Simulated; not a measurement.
# Nb4Pt4Si4, r2SCAN with spin-orbit coupling: a self-consistent calculation at fixed positions

Program: an electronic-structure code (development build), plane waves with its own PAW datasets. The cell is strained, with displaced atoms. It was generated, and needn't be a real material.

## Input

Lengths are in Å, energies in eV and positions fractional. Keys for the starting density, mixing and convergence are left out.

```yaml
crystal:
  lattice:
    - [6.386269, -0.036597, 0.10814]
    - [-0.021789, 3.769239, -0.060578]
    - [0.124081, -0.116744, 7.127526]
  atoms:
    - { symbol: Nb, position: [0.030537, 0.255712, 0.162834] }
    - { symbol: Nb, position: [0.472545, 0.754145, 0.682644] }
    - { symbol: Nb, position: [0.527105, 0.23336, 0.316645] }
    - { symbol: Nb, position: [0.992307, 0.736456, 0.825459] }
    - { symbol: Pt, position: [0.141292, 0.220393, 0.57213] }
    - { symbol: Pt, position: [0.348808, 0.774314, 0.057269] }
    - { symbol: Pt, position: [0.655079, 0.28235, 0.94681] }
    - { symbol: Pt, position: [0.845129, 0.758456, 0.433974] }
    - { symbol: Si, position: [0.76964, 0.221523, 0.634132] }
    - { symbol: Si, position: [0.723266, 0.756269, 0.133843] }
    - { symbol: Si, position: [0.27243, 0.281002, 0.854673] }
    - { symbol: Si, position: [0.224576, 0.756911, 0.368092] }
kpoints:
  mp_grid: { grid: [3, 5, 3], shift: [0.5, 0.5, 0.0] }
magnetization:
  noncollinear: true
  spin_orbit: true
scf:
  occupations: { method: fermi_dirac }
hamiltonian:
  pseudopotentials: { kind: paw_fr }
  xc: r2scan
basis:
  ecutwfc: 500
```

## Result

- Free energy: -70844.3901 eV per cell, -5903.6992 eV per atom (its zero depends on the PAW datasets)
- Energy extrapolated to zero smearing: -70844.2979 eV per cell
- Valence electrons: 140
- k-points at the start of the run: 23
- Spin: spinor wavefunctions, with every site's spin moment under 0.01 μB

Electrons near each atom are the smooth valence density's integral over a sphere (radii in Å: Nb 1.40, Pt 1.40, Si 1.40). The spheres may overlap, only waves up to 11 Å⁻¹ are summed, and the values aren't ionic charges.

| Atom | Electrons |
|---|---|
| Nb 1 | 11.42 |
| Nb 2 | 11.49 |
| Nb 3 | 11.47 |
| Nb 4 | 11.49 |
| Pt 5 | 17.66 |
| Pt 6 | 17.59 |
| Pt 7 | 17.60 |
| Pt 8 | 17.57 |
| Si 9 | 4.33 |
| Si 10 | 4.49 |
| Si 11 | 4.55 |
| Si 12 | 4.24 |

Long-wave Fourier components of the smooth valence density, as its integral over the cell times exp(-iG·r), in electrons:

| h k l | d, Å | Re | Im |
|---|---|---|---|
| 0 0 1 | 7.122 | 2.71 | 0.75 |
| 1 0 0 | 6.383 | 0.84 | -0.57 |
| 1 0 1 | 4.836 | -12.0 | 0.34 |
| 1 0 -1 | 4.675 | -17.6 | -2.67 |
| 0 1 0 | 3.768 | 2.65 | 0.41 |
| 0 0 2 | 3.561 | 15.3 | -1.82 |
| 0 1 -1 | 3.375 | 0.40 | 0.94 |
| 0 1 1 | 3.287 | -9.02 | -2.58 |
| 1 -1 0 | 3.260 | -0.84 | -3.04 |
| 1 1 0 | 3.229 | 1.26 | -4.80 |
| 2 0 0 | 3.192 | 8.03 | -2.55 |
| 1 0 2 | 3.156 | -23.3 | 1.13 |
| 1 0 -2 | 3.066 | 24.6 | 2.69 |
| 1 -1 1 | 3.016 | -29.7 | -1.05 |

This state isn't known to be the ground state.
